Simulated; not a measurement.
# Sr2P4, PBE: a self-consistent calculation at fixed positions

Program: an electronic-structure code (development build), plane waves with its own PAW datasets. The cell is a known structure type with other elements put in, at an estimated volume. It was generated, and needn't be a real material.

## Input

Lengths are in Å, energies in eV and positions fractional. Keys for the starting density, mixing and convergence are left out.

```yaml
crystal:
  lattice:
    - [5.74093, 0.0, 0.0]
    - [0.0, 6.540001, 0.0]
    - [0.0, 0.0, 3.139695]
  atoms:
    - { symbol: Sr, position: [0.0, 0.0, 0.0] }
    - { symbol: Sr, position: [0.5, 0.5, 0.5] }
    - { symbol: P, position: [0.17, 0.3666, 0.0] }
    - { symbol: P, position: [0.83, 0.6334, 0.0] }
    - { symbol: P, position: [0.67, 0.1334, 0.5] }
    - { symbol: P, position: [0.33, 0.8666, 0.5] }
kpoints:
  mp_grid: { grid: [3, 3, 6], shift: [0.5, 0.5, 0.0] }
magnetization:
  spin_polarized: false
scf:
  occupations: { method: fermi_dirac }
  lower_state_search: "off"
hamiltonian:
  pseudopotentials: { kind: paw }
  xc: pbe
basis:
  ecutwfc: 420
```

## Result

- Free energy: -10105.6984 eV per cell, -1684.2831 eV per atom (its zero depends on the PAW datasets)
- Energy extrapolated to zero smearing: -10105.6522 eV per cell
- Valence electrons: 40
- k-points at the start of the run: 16
- Spin: not polarised

Electrons near each atom are the smooth valence density's integral over a sphere (radii in Å: Sr 1.40, P 1.39). The spheres may overlap, only waves up to 11 Å⁻¹ are summed, and the values aren't ionic charges.

| Atom | Electrons |
|---|---|
| Sr 1 | 8.63 |
| Sr 2 | 8.63 |
| P 3 | 4.41 |
| P 4 | 4.41 |
| P 5 | 4.41 |
| P 6 | 4.41 |

Long-wave Fourier components of the smooth valence density, as its integral over the cell times exp(-iG·r), in electrons:

| h k l | d, Å | Re | Im |
|---|---|---|---|
| 1 1 0 | 4.314 | 9.29 | 0.00 |
| 1 -1 0 | 4.314 | 9.29 | 0.00 |
| 0 2 0 | 3.270 | 9.37 | 0.00 |
| 2 0 0 | 2.870 | 5.29 | 0.00 |
| 1 2 0 | 2.841 | 5.42 | 0.00 |
| 1 -2 0 | 2.841 | -5.42 | 0.00 |
| 0 1 1 | 2.830 | 4.55 | 0.00 |
| 0 1 -1 | 2.830 | 4.55 | 0.00 |
| 1 0 1 | 2.755 | 11.1 | 0.00 |
| 1 0 -1 | 2.755 | 11.1 | 0.00 |
| 2 1 0 | 2.628 | -3.16 | 0.00 |
| 2 -1 0 | 2.628 | 3.16 | 0.00 |
| 1 1 1 | 2.539 | -2.90 | 0.00 |
| 1 1 -1 | 2.539 | -2.90 | 0.00 |

This state isn't known to be the ground state.
